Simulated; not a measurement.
# Te6Mo6Pd, r2SCAN: a self-consistent calculation at fixed positions

Program: an electronic-structure code (development build), plane waves with its own PAW datasets. The cell is a known structure type with other elements put in, at an estimated volume. It was generated, and needn't be a real material.

## Input

Lengths are in Å, energies in eV and positions fractional. Keys for the starting density, mixing and convergence are left out.

```yaml
crystal:
  lattice:
    - [0.0, 4.562522, 0.0]
    - [8.682226, -2.281261, 0.0]
    - [4.369424, 0.0, -7.964403]
  atoms:
    - { symbol: Te, position: [0.88622, 0.77244, 0.64195] }
    - { symbol: Te, position: [0.11378, 0.22756, 0.35805] }
    - { symbol: Mo, position: [0.71559, 0.43118, 0.6898] }
    - { symbol: Mo, position: [0.28441, 0.56882, 0.3102] }
    - { symbol: Pd, position: [0.0, 0.0, 0.0] }
    - { symbol: Mo, position: [0.84841, 0.69682, 0.37681] }
    - { symbol: Mo, position: [0.15159, 0.30318, 0.62319] }
    - { symbol: Te, position: [0.81636, 0.63272, 0.09872] }
    - { symbol: Te, position: [0.18364, 0.36728, 0.90128] }
    - { symbol: Te, position: [0.53957, 0.07914, 0.74738] }
    - { symbol: Te, position: [0.46043, 0.92086, 0.25262] }
    - { symbol: Mo, position: [0.68426, 0.36852, 0.4315] }
    - { symbol: Mo, position: [0.31574, 0.63148, 0.5685] }
kpoints:
  mp_grid: { grid: [4, 3, 3], shift: [0.5, 0.0, 0.5] }
magnetization:
  spin_polarized: false
scf:
  occupations: { method: fermi_dirac }
  lower_state_search: "off"
hamiltonian:
  pseudopotentials: { kind: paw }
  xc: r2scan
basis:
  ecutwfc: 500
```

## Result

- Free energy: -78763.4710 eV per cell, -6058.7285 eV per atom (its zero depends on the PAW datasets)
- Energy extrapolated to zero smearing: -78763.3905 eV per cell
- Valence electrons: 198
- k-points at the start of the run: 18
- Spin: not polarised

Electrons near each atom are the smooth valence density's integral over a sphere (radii in Å: Te 1.40, Mo 1.40, Pd 1.40). The spheres may overlap, only waves up to 11 Å⁻¹ are summed, and the values aren't ionic charges.

| Atom | Electrons |
|---|---|
| Te 1 | 14.23 |
| Te 2 | 14.23 |
| Mo 3 | 12.88 |
| Mo 4 | 12.88 |
| Pd 5 | 17.11 |
| Mo 6 | 12.89 |
| Mo 7 | 12.89 |
| Te 8 | 14.20 |
| Te 9 | 14.20 |
| Te 10 | 14.19 |
| Te 11 | 14.19 |
| Mo 12 | 12.91 |
| Mo 13 | 12.91 |

Long-wave Fourier components of the smooth valence density, as its integral over the cell times exp(-iG·r), in electrons:

| h k l | d, Å | Re | Im |
|---|---|---|---|
| 0 0 1 | 7.964 | -29.0 | 0.00 |
| 0 1 1 | 7.635 | 50.6 | 0.00 |
| 0 1 0 | 7.612 | -21.5 | 0.00 |
| 0 1 2 | 4.537 | 17.6 | 0.00 |
| 0 1 -1 | 4.522 | 5.03 | 0.00 |
| 1 0 0 | 4.370 | 18.4 | 0.00 |
| 1 -1 0 | 4.370 | 18.4 | 0.00 |
| 0 2 1 | 4.341 | 20.9 | 0.00 |
| 1 0 1 | 4.076 | 7.26 | 0.00 |
| 1 -1 -1 | 4.076 | 7.26 | 0.00 |
| 0 0 2 | 3.982 | -7.12 | 0.00 |
| 0 2 2 | 3.817 | -13.0 | 0.00 |
| 0 2 0 | 3.806 | -1.65 | 0.00 |
| 1 0 -1 | 3.626 | 15.1 | 0.00 |

This state isn't known to be the ground state.
